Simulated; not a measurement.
# FeF6Rb2K, a composed functional: a self-consistent calculation at fixed positions

Program: an electronic-structure code (development build), plane waves with its own PAW datasets. The cell is strained, with displaced atoms. It was generated, and needn't be a real material.

## Input

Lengths are in Å, energies in eV and positions fractional. Keys for the starting density, mixing and convergence are left out.

```yaml
crystal:
  lattice:
    - [0.009557, 4.329049, 4.333739]
    - [4.347785, -0.012363, 4.355659]
    - [4.340739, 4.343923, -0.005317]
  atoms:
    - { symbol: Fe, position: [0.025902, 0.977998, 0.987384] }
    - { symbol: F, position: [0.775929, 0.211016, 0.18633] }
    - { symbol: F, position: [0.212272, 0.75613, 0.225819] }
    - { symbol: F, position: [0.20806, 0.801542, 0.791346] }
    - { symbol: F, position: [0.805534, 0.205021, 0.777424] }
    - { symbol: F, position: [0.235778, 0.234575, 0.747323] }
    - { symbol: F, position: [0.811212, 0.777216, 0.206497] }
    - { symbol: Rb, position: [0.264272, 0.243047, 0.247808] }
    - { symbol: Rb, position: [0.735002, 0.739175, 0.727389] }
    - { symbol: K, position: [0.487424, 0.550136, 0.469377] }
kpoints:
  mp_grid: { grid: [2, 2, 2], shift: [0, 0, 0] }
magnetization:
  spin_polarized: false
scf:
  occupations: { method: fermi_dirac }
hamiltonian:
  pseudopotentials: { kind: paw }
  xc:
    exchange: pbe
    correlation: pbe
    exx: [{ coeff: 0.354, omega: 0.598 }, { coeff: 0.121 }]
basis:
  ecutwfc: 420
```

## Result

The hybrid ran on the mesh above. Its free energy and density were then corrected to a 4×4×4 mesh, by adding the change that a PBE run showed between the two meshes.

- Free energy: -17413.8868 eV per cell, -1741.3887 eV per atom (its zero depends on the PAW datasets)
- Valence electrons: 85
- k-points at the start of the run: 8
- Spin: not polarised

Electrons near each atom are the smooth valence density's integral over a sphere (radii in Å: Fe 1.40, F 0.96, Rb 1.40, K 1.40). The spheres may overlap, only waves up to 11 Å⁻¹ are summed, and the values aren't ionic charges.

| Atom | Electrons |
|---|---|
| Fe 1 | 17.77 |
| F 2 | 6.77 |
| F 3 | 6.80 |
| F 4 | 6.91 |
| F 5 | 6.77 |
| F 6 | 6.74 |
| F 7 | 6.81 |
| Rb 8 | 7.46 |
| Rb 9 | 7.45 |
| K 10 | 7.95 |

Long-wave Fourier components of the smooth valence density, as its integral over the cell times exp(-iG·r), in electrons:

| h k l | d, Å | Re | Im |
|---|---|---|---|
| 0 1 0 | 5.031 | 14.2 | 3.92 |
| 0 0 1 | 5.020 | 13.9 | 0.18 |
| 1 1 1 | 5.012 | 20.9 | 1.76 |
| 1 0 0 | 4.997 | 14.9 | -3.21 |
| 1 1 0 | 4.347 | 21.2 | 0.63 |
| 1 0 1 | 4.343 | 21.4 | 1.97 |
| 0 1 1 | 4.340 | 22.6 | 2.90 |
| 0 1 -1 | 3.082 | 14.3 | -2.71 |
| 1 2 1 | 3.077 | 16.1 | 4.38 |
| 1 1 2 | 3.071 | 17.3 | 3.50 |
| 1 -1 0 | 3.069 | 15.5 | -2.14 |
| 1 0 -1 | 3.065 | 16.1 | -1.22 |
| 2 1 1 | 3.063 | 16.4 | 3.42 |
| 1 2 0 | 2.628 | 6.28 | 4.66 |

This state isn't known to be the ground state.
